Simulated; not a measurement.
# HgC4F6, r2SCAN: a self-consistent calculation at fixed positions

Program: an electronic-structure code (development build), plane waves with its own PAW datasets. The cell is strained, with displaced atoms. It was generated, and needn't be a real material.

## Input

Lengths are in Å, energies in eV and positions fractional. Keys for the starting density, mixing and convergence are left out.

```yaml
crystal:
  lattice:
    - [5.235481, 0.074085, -0.080329]
    - [-1.704971, 5.620897, 0.015645]
    - [-2.359813, -2.452048, 5.358875]
  atoms:
    - { symbol: Hg, position: [0.999298, 0.98612, 0.993595] }
    - { symbol: C, position: [0.212303, 0.136103, 0.812438] }
    - { symbol: C, position: [0.790939, 0.882582, 0.190951] }
    - { symbol: F, position: [0.377501, 0.001248, 0.733117] }
    - { symbol: F, position: [0.623466, 0.985485, 0.274548] }
    - { symbol: C, position: [0.205999, 0.324942, 0.742735] }
    - { symbol: C, position: [0.819536, 0.686423, 0.26457] }
    - { symbol: F, position: [0.324192, 0.405509, 0.620877] }
    - { symbol: F, position: [0.67487, 0.585807, 0.37653] }
    - { symbol: F, position: [0.031236, 0.447716, 0.782016] }
    - { symbol: F, position: [0.973848, 0.549629, 0.216824] }
kpoints:
  mp_grid: { grid: [4, 4, 4], shift: [0.0, 0.5, 0.0] }
magnetization:
  spin_polarized: false
scf:
  occupations: { method: fermi_dirac, width: 0.0111 }
  lower_state_search: "off"
hamiltonian:
  pseudopotentials: { kind: paw }
  xc: r2scan
basis:
  ecutwfc: 500
```

## Result

- Free energy: -19684.6726 eV per cell, -1789.5157 eV per atom (its zero depends on the PAW datasets)
- Energy extrapolated to zero smearing: -19684.6726 eV per cell
- Valence electrons: 78
- k-points at the start of the run: 32
- Spin: not polarised

Electrons near each atom are the smooth valence density's integral over a sphere (radii in Å: Hg 1.40, C 1.06, F 0.96). The spheres may overlap, only waves up to 11 Å⁻¹ are summed, and the values aren't ionic charges.

| Atom | Electrons |
|---|---|
| Hg 1 | 18.76 |
| C 2 | 4.53 |
| C 3 | 4.62 |
| F 4 | 6.75 |
| F 5 | 6.82 |
| C 6 | 5.62 |
| C 7 | 5.18 |
| F 8 | 6.94 |
| F 9 | 6.84 |
| F 10 | 6.84 |
| F 11 | 6.85 |

Long-wave Fourier components of the smooth valence density, as its integral over the cell times exp(-iG·r), in electrons:

| h k l | d, Å | Re | Im |
|---|---|---|---|
| 0 0 1 | 5.317 | 10.6 | 0.66 |
| 0 1 0 | 5.135 | 8.49 | 1.40 |
| 0 1 -1 | 4.829 | 2.76 | 0.77 |
| 1 0 -1 | 4.715 | -5.49 | -0.43 |
| 1 0 0 | 4.365 | 16.8 | -0.30 |
| 1 -1 0 | 4.365 | 16.3 | -0.85 |
| 1 -1 -1 | 3.642 | 9.74 | -1.63 |
| 1 1 -1 | 3.326 | 7.48 | 0.82 |
| 1 -1 1 | 3.157 | 4.62 | -0.51 |
| 0 1 1 | 3.105 | 32.1 | 1.48 |
| 1 0 -2 | 3.040 | 15.9 | -0.37 |
| 0 1 -2 | 2.904 | 13.0 | -0.54 |
| 1 1 -2 | 2.849 | 22.5 | 0.47 |
| 0 2 -1 | 2.814 | 19.5 | 1.85 |

This state isn't known to be the ground state.
